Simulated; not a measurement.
# Ge6Ta3, a composed functional: a self-consistent calculation at fixed positions

Program: an electronic-structure code (development build), plane waves with its own PAW datasets. The cell matches entry 1528656 of the Crystallography Open Database, at 1.006 times its volume per atom.

## Input

Lengths are in Å, energies in eV and positions fractional. Keys for the starting density, mixing and convergence are left out.

```yaml
crystal:
  lattice:
    - [2.473999, 4.285089, 0.0]
    - [-2.473999, 4.285089, 0.0]
    - [0.0, 0.0, 6.743626]
  atoms:
    - { symbol: Ge, position: [0.164, 0.164, 0.5] }
    - { symbol: Ge, position: [0.836, 0.328, 0.83333] }
    - { symbol: Ge, position: [0.672, 0.164, 0.16667] }
    - { symbol: Ge, position: [0.836, 0.836, 0.5] }
    - { symbol: Ge, position: [0.164, 0.672, 0.83333] }
    - { symbol: Ge, position: [0.328, 0.836, 0.16667] }
    - { symbol: Ta, position: [0.5, 0.5, 0.5] }
    - { symbol: Ta, position: [0.5, 0.0, 0.83333] }
    - { symbol: Ta, position: [0.0, 0.5, 0.16667] }
kpoints:
  mp_grid: { grid: [3, 3, 2], shift: [0, 0, 0] }
magnetization:
  spin_polarized: false
scf:
  occupations: { method: gaussian, width: 0.0228 }
hamiltonian:
  pseudopotentials: { kind: paw }
  xc: { preset: r2scan0, exx: 0.24 }
basis:
  ecutwfc: 500
```

## Result

The hybrid ran on the mesh above. Its free energy and density were then corrected to a 4×4×3 mesh, by adding the change that an r2SCAN run showed between the two meshes.

- Free energy: -55634.6876 eV per cell, -6181.6320 eV per atom (its zero depends on the PAW datasets)
- Valence electrons: 123
- k-points at the start of the run: 6
- Spin: not polarised

Electrons near each atom are the smooth valence density's integral over a sphere (radii in Å: Ge 1.40, Ta 1.40). The spheres may overlap, only waves up to 11 Å⁻¹ are summed, and the values aren't ionic charges.

| Atom | Electrons |
|---|---|
| Ge 1 | 13.21 |
| Ge 2 | 13.21 |
| Ge 3 | 13.21 |
| Ge 4 | 13.21 |
| Ge 5 | 13.21 |
| Ge 6 | 13.21 |
| Ta 7 | 11.18 |
| Ta 8 | 11.18 |
| Ta 9 | 11.18 |

Long-wave Fourier components of the smooth valence density, as its integral over the cell times exp(-iG·r), in electrons:

| h k l | d, Å | Re | Im |
|---|---|---|---|
| 0 1 0 | 4.285 | 3.70 | 0.00 |
| 1 0 0 | 4.285 | 3.70 | 0.00 |
| 1 1 0 | 4.285 | 3.70 | 0.00 |
| 1 1 1 | 3.617 | 5.04 | 0.00 |
| 1 1 -1 | 3.617 | 5.04 | 0.00 |
| 0 1 1 | 3.617 | -2.52 | -4.37 |
| 0 1 -1 | 3.617 | -2.52 | 4.37 |
| 1 0 1 | 3.617 | -2.52 | 4.37 |
| 1 0 -1 | 3.617 | -2.52 | -4.37 |
| 0 1 2 | 2.650 | 3.32 | -5.75 |
| 0 1 -2 | 2.650 | 3.32 | 5.75 |
| 1 0 2 | 2.650 | 3.32 | 5.75 |
| 1 0 -2 | 2.650 | 3.32 | -5.75 |
| 1 1 2 | 2.650 | -6.64 | 0.00 |

This state isn't known to be the ground state.
